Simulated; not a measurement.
# Ba2CaMoO6, a composed functional: a self-consistent calculation at fixed positions

Program: an electronic-structure code (development build), plane waves with its own PAW datasets. The cell matches entry 1563078 of the Crystallography Open Database, at 1.040 times its volume per atom.

## Input

Lengths are in Å, energies in eV and positions fractional. Keys for the starting density, mixing and convergence are left out.

```yaml
crystal:
  lattice:
    - [0.0, 4.24587768, 4.24587768]
    - [4.24587768, 0.0, 4.24587768]
    - [4.24587768, 4.24587768, 0.0]
  atoms:
    - { symbol: Ba, position: [0.25, 0.25, 0.25] }
    - { symbol: Ba, position: [0.75, 0.75, 0.75] }
    - { symbol: Ca, position: [0.0, 0.0, 0.0] }
    - { symbol: Mo, position: [0.5, 0.5, 0.5] }
    - { symbol: O, position: [0.72814, 0.27186, 0.27186] }
    - { symbol: O, position: [0.27186, 0.72814, 0.27186] }
    - { symbol: O, position: [0.27186, 0.72814, 0.72814] }
    - { symbol: O, position: [0.72814, 0.27186, 0.72814] }
    - { symbol: O, position: [0.27186, 0.27186, 0.72814] }
    - { symbol: O, position: [0.72814, 0.72814, 0.27186] }
kpoints:
  mp_grid: { grid: [4, 4, 4], shift: [0.0, 0.0, 0.0] }
magnetization:
  spin_polarized: false
scf:
  occupations: { method: fermi_dirac }
  lower_state_search: "off"
hamiltonian:
  pseudopotentials: { kind: paw }
  xc: { exchange: { rpbe: 0.47, b88: 0.53 }, correlation: lyp }
basis:
  ecutwfc: 420
```

## Result

- Free energy: -22141.7791 eV per cell, -2214.1779 eV per atom (its zero depends on the PAW datasets)
- Energy extrapolated to zero smearing: -22141.7791 eV per cell
- Valence electrons: 80
- k-points at the start of the run: 8
- Spin: not polarised

Electrons near each atom are the smooth valence density's integral over a sphere (radii in Å: Ba 1.40, Ca 1.40, Mo 1.40, O 0.95). The spheres may overlap, only waves up to 11 Å⁻¹ are summed, and the values aren't ionic charges.

| Atom | Electrons |
|---|---|
| Ba 1 | 7.34 |
| Ba 2 | 7.34 |
| Ca 3 | 8.74 |
| Mo 4 | 13.56 |
| O 5 | 5.71 |
| O 6 | 5.71 |
| O 7 | 5.71 |
| O 8 | 5.71 |
| O 9 | 5.71 |
| O 10 | 5.71 |

Long-wave Fourier components of the smooth valence density, as its integral over the cell times exp(-iG·r), in electrons:

| h k l | d, Å | Re | Im |
|---|---|---|---|
| 0 0 1 | 4.903 | -7.43 | 0.00 |
| 0 1 0 | 4.903 | -7.43 | 0.00 |
| 1 0 0 | 4.903 | -7.43 | 0.00 |
| 1 1 1 | 4.903 | -7.43 | 0.00 |
| 0 1 1 | 4.246 | 16.9 | 0.00 |
| 1 0 1 | 4.246 | 16.9 | 0.00 |
| 1 1 0 | 4.246 | 16.9 | 0.00 |
| 0 1 -1 | 3.002 | 11.6 | 0.00 |
| 1 0 -1 | 3.002 | 11.6 | 0.00 |
| 1 1 2 | 3.002 | 11.6 | 0.00 |
| 1 2 1 | 3.002 | 11.6 | 0.00 |
| 1 -1 0 | 3.002 | 11.6 | 0.00 |
| 2 1 1 | 3.002 | 11.6 | 0.00 |
| 0 1 2 | 2.560 | -0.29 | 0.00 |

This state isn't known to be the ground state.
